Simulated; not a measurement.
# LiAlO2, r2SCAN: a self-consistent calculation at fixed positions

Program: an electronic-structure code (development build), plane waves with its own PAW datasets. The cell is strained, with displaced atoms. It was generated, and needn't be a real material.

## Input

Lengths are in Å, energies in eV and positions fractional. Keys for the starting density, mixing and convergence are left out.

```yaml
crystal:
  lattice:
    - [1.397218, 2.436346, 0.004248]
    - [-1.382895, 2.428076, 0.01145]
    - [-0.016962, -1.606134, 4.750751]
  atoms:
    - { symbol: Li, position: [0.979105, 0.06275, 0.044208] }
    - { symbol: Al, position: [0.479996, 0.505633, 0.438773] }
    - { symbol: O, position: [0.265949, 0.260749, 0.71944] }
    - { symbol: O, position: [0.740341, 0.691593, 0.270883] }
kpoints:
  mp_grid: { grid: [7, 7, 4], shift: [0.5, 0.5, 0.0] }
magnetization:
  spin_polarized: false
scf:
  occupations: { method: fermi_dirac }
  lower_state_search: "off"
hamiltonian:
  pseudopotentials: { kind: paw }
  xc: r2scan
basis:
  ecutwfc: 500
```

## Result

- Free energy: -1886.7491 eV per cell, -471.6873 eV per atom (its zero depends on the PAW datasets)
- Energy extrapolated to zero smearing: -1886.7491 eV per cell
- Valence electrons: 18
- k-points at the start of the run: 99
- Spin: not polarised

Electrons near each atom are the smooth valence density's integral over a sphere (radii in Å: Li 1.40, Al 1.40, O 0.95). The spheres may overlap, only waves up to 11 Å⁻¹ are summed, and the values aren't ionic charges.

| Atom | Electrons |
|---|---|
| Li 1 | 4.15 |
| Al 2 | 4.39 |
| O 3 | 5.74 |
| O 4 | 6.07 |

Long-wave Fourier components of the smooth valence density, as the integral over the cell of the density times exp(-iG·r), in electrons:

| h k l | d, Å | Re | Im |
|---|---|---|---|
| 0 0 1 | 4.756 | -0.85 | -1.02 |
| 1 1 -1 | 2.395 | 5.05 | 0.34 |
| 1 0 0 | 2.385 | 0.95 | 0.32 |
| 0 0 2 | 2.378 | -5.72 | -1.24 |
| 0 1 0 | 2.377 | -0.21 | -0.79 |
| 1 1 0 | 2.307 | -5.39 | -1.44 |
| 1 0 -1 | 2.292 | -5.58 | 0.99 |
| 0 1 -1 | 2.276 | -5.05 | -1.07 |
| 1 1 -2 | 2.003 | 6.33 | 0.93 |
| 0 1 1 | 2.003 | 7.19 | 0.19 |
| 1 0 1 | 2.001 | 7.59 | -0.18 |
| 1 1 1 | 1.857 | 0.56 | -0.69 |
| 1 0 -2 | 1.847 | 3.38 | 0.56 |
| 0 1 -2 | 1.833 | 4.34 | 0.32 |

This state isn't known to be the ground state.
